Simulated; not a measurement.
# Nb6Te24, r2SCAN: a self-consistent calculation at fixed positions

Program: an electronic-structure code (development build), plane waves with its own PAW datasets. The cell is a slab in vacuum. It was generated, and needn't be a real material.

## Input

Lengths are in Å, energies in eV and positions fractional. Keys for the starting density, mixing and convergence are left out.

```yaml
crystal:
  lattice:
    - [6.575616, 0.0, 0.0]
    - [0.407455, 6.573219, 0.0]
    - [0.0, 0.0, 28.218387]
  atoms:
    - { symbol: Nb, position: [0.988223, 0.005702, 0.026746] }
    - { symbol: Nb, position: [0.908252, 4.9e-05, 0.260033] }
    - { symbol: Nb, position: [0.8272, 0.999735, 0.49627] }
    - { symbol: Nb, position: [0.947161, 0.994754, 0.143406] }
    - { symbol: Nb, position: [0.859593, 0.997369, 0.376425] }
    - { symbol: Nb, position: [0.784509, 0.992685, 0.609686] }
    - { symbol: Te, position: [0.069344, 0.331173, 0.206728] }
    - { symbol: Te, position: [0.975426, 0.324398, 0.440184] }
    - { symbol: Te, position: [0.905874, 0.325061, 0.670606] }
    - { symbol: Te, position: [0.601187, 0.143318, 0.20689] }
    - { symbol: Te, position: [0.513682, 0.139202, 0.438191] }
    - { symbol: Te, position: [0.433786, 0.14429, 0.671912] }
    - { symbol: Te, position: [0.785774, 0.670161, 0.204282] }
    - { symbol: Te, position: [0.693305, 0.674471, 0.438231] }
    - { symbol: Te, position: [0.605014, 0.66379, 0.671332] }
    - { symbol: Te, position: [0.25446, 0.84842, 0.20599] }
    - { symbol: Te, position: [0.16231, 0.855521, 0.440413] }
    - { symbol: Te, position: [0.078924, 0.851531, 0.671566] }
    - { symbol: Te, position: [0.818078, 0.330368, 0.086573] }
    - { symbol: Te, position: [0.735448, 0.329002, 0.321712] }
    - { symbol: Te, position: [0.646115, 0.327322, 0.556029] }
    - { symbol: Te, position: [0.294658, 0.142107, 0.086388] }
    - { symbol: Te, position: [0.204979, 0.149465, 0.324284] }
    - { symbol: Te, position: [0.12257, 0.145877, 0.555671] }
    - { symbol: Te, position: [0.112192, 0.674341, 0.09097] }
    - { symbol: Te, position: [0.017854, 0.677571, 0.321938] }
    - { symbol: Te, position: [0.941517, 0.681093, 0.554682] }
    - { symbol: Te, position: [0.644069, 0.852686, 0.085659] }
    - { symbol: Te, position: [0.565819, 0.854017, 0.322612] }
    - { symbol: Te, position: [0.477496, 0.85408, 0.556671] }
kpoints:
  mp_grid: { grid: [3, 3, 1], shift: [0.0, 0.0, 0.0] }
magnetization:
  spin_polarized: false
scf:
  occupations: { method: fermi_dirac }
hamiltonian:
  pseudopotentials: { kind: paw }
  xc: r2scan
basis:
  ecutwfc: 500
```

## Result

- Free energy: -195260.9517 eV per cell, -6508.6984 eV per atom (its zero depends on the PAW datasets)
- Energy extrapolated to zero smearing: -195260.6945 eV per cell
- Valence electrons: 462
- k-points at the start of the run: 5
- Spin: not polarised

Electrons near each atom are the smooth valence density's integral over a sphere (radii in Å: Nb 1.40, Te 1.40). The spheres may overlap, only waves up to 11 Å⁻¹ are summed, and the values aren't ionic charges.

| Atom | Electrons |
|---|---|
| Nb 1 | 11.10 |
| Nb 2 | 11.38 |
| Nb 3 | 11.41 |
| Nb 4 | 11.31 |
| Nb 5 | 11.40 |
| Nb 6 | 11.36 |
| Te 7 | 14.10 |
| Te 8 | 14.11 |
| Te 9 | 14.01 |
| Te 10 | 14.13 |
| Te 11 | 14.11 |
| Te 12 | 13.96 |
| Te 13 | 14.11 |
| Te 14 | 14.10 |
| Te 15 | 13.98 |
| Te 16 | 14.11 |
| Te 17 | 14.12 |
| Te 18 | 14.03 |
| Te 19 | 14.09 |
| Te 20 | 14.12 |
| Te 21 | 14.09 |
| Te 22 | 14.09 |
| Te 23 | 14.09 |
| Te 24 | 14.12 |
| Te 25 | 14.11 |
| Te 26 | 14.15 |
| Te 27 | 14.16 |
| Te 28 | 14.10 |
| Te 29 | 14.13 |
| Te 30 | 14.11 |

Long-wave Fourier components of the smooth valence density, as its integral over the cell times exp(-iG·r), in electrons:

| h k l | d, Å | Re | Im |
|---|---|---|---|
| 0 0 1 | 28.218 | -117 | -123 |
| 0 0 2 | 14.109 | 7.06 | -102 |
| 0 0 3 | 9.406 | 18.9 | -13.6 |
| 0 0 4 | 7.055 | -33.5 | -5.15 |
| 0 1 0 | 6.573 | 90.5 | 2.02 |
| 1 0 0 | 6.563 | 60.2 | 60.6 |
| 0 1 1 | 6.402 | -17.2 | -28.5 |
| 0 1 -1 | 6.402 | -19.7 | 27.7 |
| 1 0 1 | 6.392 | 15.7 | -64.5 |
| 1 0 -1 | 6.392 | -7.37 | 1.30 |
| 0 1 2 | 5.958 | 13.6 | -16.4 |
| 0 1 -2 | 5.958 | 10.3 | 15.5 |
| 1 0 2 | 5.951 | 8.82 | -3.27 |
| 1 0 -2 | 5.951 | -3.46 | 16.2 |

This state isn't known to be the ground state.
